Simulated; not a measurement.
# Ta4O3, PBE: a self-consistent calculation at fixed positions

Program: an electronic-structure code (development build), plane waves with its own PAW datasets. The cell is a crystal's, with a point defect. It was generated, and needn't be a real material.

## Input

Lengths are in Å, energies in eV and positions fractional. Keys for the starting density, mixing and convergence are left out.

```yaml
crystal:
  lattice:
    - [-2.268834, 2.267908, 4.564288]
    - [2.325285, -2.153846, 4.535482]
    - [2.331745, 2.245562, 0.042628]
  atoms:
    - { symbol: Ta, position: [0.004678, 0.997848, 0.019186] }
    - { symbol: Ta, position: [0.976421, 0.51162, 0.489193] }
    - { symbol: Ta, position: [0.498304, 0.992612, 0.481916] }
    - { symbol: Ta, position: [0.507977, 0.489672, 0.976879] }
    - { symbol: O, position: [0.268356, 0.226801, 0.018079] }
    - { symbol: O, position: [0.257621, 0.757668, 0.472724] }
    - { symbol: O, position: [0.758486, 0.248998, 0.50274] }
kpoints:
  mp_grid: { grid: [4, 4, 6], shift: [0.5, 0.5, 0.5] }
magnetization:
  spin_polarized: false
scf:
  occupations: { method: gaussian, width: 0.0873 }
  lower_state_search: "off"
hamiltonian:
  pseudopotentials: { kind: paw }
  xc: pbe
total_charge: -1
basis:
  ecutwfc: 420
```

## Result

- Free energy: -41411.6395 eV per cell, -5915.9485 eV per atom (its zero depends on the PAW datasets)
- Energy extrapolated to zero smearing: -41411.6311 eV per cell
- Valence electrons: 71
- k-points at the start of the run: 48
- Spin: not polarised

Electrons near each atom are the smooth valence density's integral over a sphere (radii in Å: Ta 1.40, O 0.95). The spheres may overlap, only waves up to 11 Å⁻¹ are summed, and the values aren't ionic charges.

| Atom | Electrons |
|---|---|
| Ta 1 | 11.38 |
| Ta 2 | 11.22 |
| Ta 3 | 11.39 |
| Ta 4 | 11.32 |
| O 5 | 5.78 |
| O 6 | 5.78 |
| O 7 | 5.79 |

Long-wave Fourier components of the smooth valence density, as its integral over the cell times exp(-iG·r), in electrons:

| h k l | d, Å | Re | Im |
|---|---|---|---|
| 1 0 0 | 5.243 | -0.70 | -3.52 |
| 0 1 0 | 5.195 | 1.09 | -4.42 |
| 1 1 0 | 4.548 | 4.95 | -2.16 |
| 0 0 1 | 3.234 | -4.35 | -2.34 |
| 1 -1 0 | 3.186 | -4.30 | -3.33 |
| 0 1 1 | 2.804 | 0.85 | -7.02 |
| 1 0 -1 | 2.772 | 0.85 | -3.53 |
| 2 1 0 | 2.748 | 0.36 | 3.11 |
| 1 0 1 | 2.733 | -1.64 | -5.90 |
| 1 2 0 | 2.728 | -0.25 | 2.90 |
| 0 1 -1 | 2.690 | -0.04 | -2.90 |
| 1 1 1 | 2.670 | 10.3 | 2.22 |
| 2 0 0 | 2.621 | 9.89 | 2.60 |
| 1 1 -1 | 2.603 | 9.93 | 0.20 |

This state isn't known to be the ground state.
